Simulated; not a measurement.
# Si2Se4, PBE: a self-consistent calculation at fixed positions

Program: an electronic-structure code (development build), plane waves with its own PAW datasets. The cell is a known structure type with other elements put in, then strained and with its atoms displaced. It was generated, and needn't be a real material.

## Input

Lengths are in Å, energies in eV and positions fractional. Keys for the starting density, mixing and convergence are left out.

```yaml
crystal:
  lattice:
    - [3.788146, 0.007558, -0.0015]
    - [0.007558, 3.737313, 0.005553]
    - [-0.00346, 0.01281, 8.501607]
  atoms:
    - { symbol: Si, position: [0.005518, 0.999082, 0.000633] }
    - { symbol: Si, position: [0.498064, 0.511129, 0.999899] }
    - { symbol: Se, position: [0.504342, 0.992569, 0.620412] }
    - { symbol: Se, position: [0.983422, 0.490093, 0.377633] }
    - { symbol: Se, position: [0.486, 0.990584, 0.261705] }
    - { symbol: Se, position: [0.987388, 0.510551, 0.740535] }
kpoints:
  mp_grid: { grid: [5, 5, 2], shift: [0.0, 0.0, 0.0] }
magnetization:
  spin_polarized: false
scf:
  occupations: { method: fermi_dirac }
  lower_state_search: "off"
hamiltonian:
  pseudopotentials: { kind: paw }
  xc: pbe
basis:
  ecutwfc: 420
```

## Result

- Free energy: -23144.8374 eV per cell, -3857.4729 eV per atom (its zero depends on the PAW datasets)
- Energy extrapolated to zero smearing: -23144.7799 eV per cell
- Valence electrons: 72
- k-points at the start of the run: 26
- Spin: not polarised

Electrons near each atom are the smooth valence density's integral over a sphere (radii in Å: Si 1.40, Se 1.40). The spheres may overlap, only waves up to 11 Å⁻¹ are summed, and the values aren't ionic charges.

| Atom | Electrons |
|---|---|
| Si 1 | 3.06 |
| Si 2 | 3.06 |
| Se 3 | 14.75 |
| Se 4 | 14.75 |
| Se 5 | 14.78 |
| Se 6 | 14.79 |

Long-wave Fourier components of the smooth valence density, as its integral over the cell times exp(-iG·r), in electrons:

| h k l | d, Å | Re | Im |
|---|---|---|---|
| 0 0 1 | 8.502 | -17.1 | -0.13 |
| 0 0 2 | 4.251 | -20.2 | 0.36 |
| 1 0 0 | 3.788 | -0.05 | 1.42 |
| 0 1 0 | 3.737 | 0.02 | 1.46 |
| 1 0 -1 | 3.461 | 1.62 | -8.24 |
| 1 0 1 | 3.459 | -1.01 | 5.92 |
| 0 1 1 | 3.425 | -1.22 | -6.93 |
| 0 1 -1 | 3.417 | 0.69 | 7.20 |
| 0 0 3 | 2.834 | 19.5 | 0.16 |
| 1 0 -2 | 2.829 | 0.26 | -17.9 |
| 1 0 2 | 2.827 | -0.87 | 18.1 |
| 0 1 2 | 2.811 | 1.41 | -19.1 |
| 0 1 -2 | 2.803 | -0.82 | 16.7 |
| 1 1 0 | 2.666 | -38.4 | -3.49 |

This state isn't known to be the ground state.
